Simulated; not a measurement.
# Cs2MoCl6, r2SCAN +U: a self-consistent calculation at fixed positions

Program: an electronic-structure code (development build), plane waves with its own PAW datasets. The cell is strained, with displaced atoms. It was generated, and needn't be a real material.

## Input

Lengths are in Å, energies in eV and positions fractional. Keys for the starting density, mixing and convergence are left out.

```yaml
crystal:
  lattice:
    - [-0.004094, 5.156878, 5.133859]
    - [5.15578, -0.000249, 5.130013]
    - [5.15836, 5.155612, -0.002828]
  atoms:
    - { symbol: Cs, position: [0.224265, 0.275479, 0.262344] }
    - { symbol: Cs, position: [0.757862, 0.759835, 0.732518] }
    - { symbol: Mo, position: [0.000599, 0.016178, 0.994059] }
    - { symbol: Cl, position: [0.256413, 0.767683, 0.216079] }
    - { symbol: Cl, position: [0.210222, 0.76383, 0.786931] }
    - { symbol: Cl, position: [0.737893, 0.228337, 0.794675] }
    - { symbol: Cl, position: [0.796711, 0.166836, 0.224402] }
    - { symbol: Cl, position: [0.237675, 0.208429, 0.760524] }
    - { symbol: Cl, position: [0.752286, 0.790528, 0.228691] }
kpoints:
  mp_grid: { grid: [3, 3, 3], shift: [0.5, 0.5, 0.0] }
magnetization:
  spin_polarized: true
scf:
  occupations: { method: fermi_dirac }
hamiltonian:
  pseudopotentials: { kind: paw }
  xc: r2scan
  hubbard:
    projectors: all-electron-ortho-atomic
    sites: [{ species: Mo, l: d, u_eff: 3.76 }]
    double_counting: amf
basis:
  ecutwfc: 500
```

## Result

- Free energy: -22855.6824 eV per cell, -2539.5203 eV per atom (its zero depends on the PAW datasets)
- Energy extrapolated to zero smearing: -22855.6824 eV per cell
- Valence electrons: 74
- k-points at the start of the run: 14
- Spin: collinear
- Total spin moment of the cell: about 0.0 μB

Electrons near each atom are the smooth valence density's integral over a sphere (radii in Å: Cs 1.40, Mo 1.40, Cl 1.28). The spheres may overlap, only waves up to 11 Å⁻¹ are summed, and the values aren't ionic charges. The spin moments are the program's own, from other spheres that don't overlap.

| Atom | Electrons | Spin moment, μB |
|---|---|---|
| Cs 1 | 6.68 | 0.00 |
| Cs 2 | 6.68 | 0.00 |
| Mo 3 | 13.09 | 0.00 |
| Cl 4 | 6.26 | 0.00 |
| Cl 5 | 6.29 | 0.01 |
| Cl 6 | 6.28 | 0.01 |
| Cl 7 | 6.60 | -0.01 |
| Cl 8 | 6.35 | -0.01 |
| Cl 9 | 6.28 | 0.00 |

Eigenvalues of the Hubbard occupation matrices (spin up; spin down):

- Mo 3 4d: 0.20 0.28 0.40 0.45 0.98; 0.18 0.29 0.39 0.45 0.98

Long-wave Fourier components of the smooth valence density, as the integral over the cell of the density times exp(-iG·r), in electrons:

| h k l | d, Å | Re | Im |
|---|---|---|---|
| 1 0 0 | 5.950 | 15.9 | -0.09 |
| 0 0 1 | 5.948 | 16.8 | 0.29 |
| 0 1 0 | 5.944 | 18.8 | -0.06 |
| 1 1 1 | 5.944 | 17.8 | 0.00 |
| 0 1 1 | 5.159 | 12.0 | -1.20 |
| 1 0 1 | 5.156 | 10.2 | -0.21 |
| 1 1 0 | 5.133 | 10.4 | 1.61 |
| 1 -1 0 | 3.648 | 9.58 | 4.19 |
| 1 1 2 | 3.647 | 9.51 | -0.27 |
| 1 0 -1 | 3.641 | 8.86 | 0.30 |
| 2 1 1 | 3.638 | 8.41 | -0.28 |
| 0 1 -1 | 3.638 | 8.98 | -0.24 |
| 1 2 1 | 3.636 | 10.8 | -6.06 |
| 1 -1 -1 | 3.111 | -0.94 | 1.36 |

This state isn't known to be the ground state.
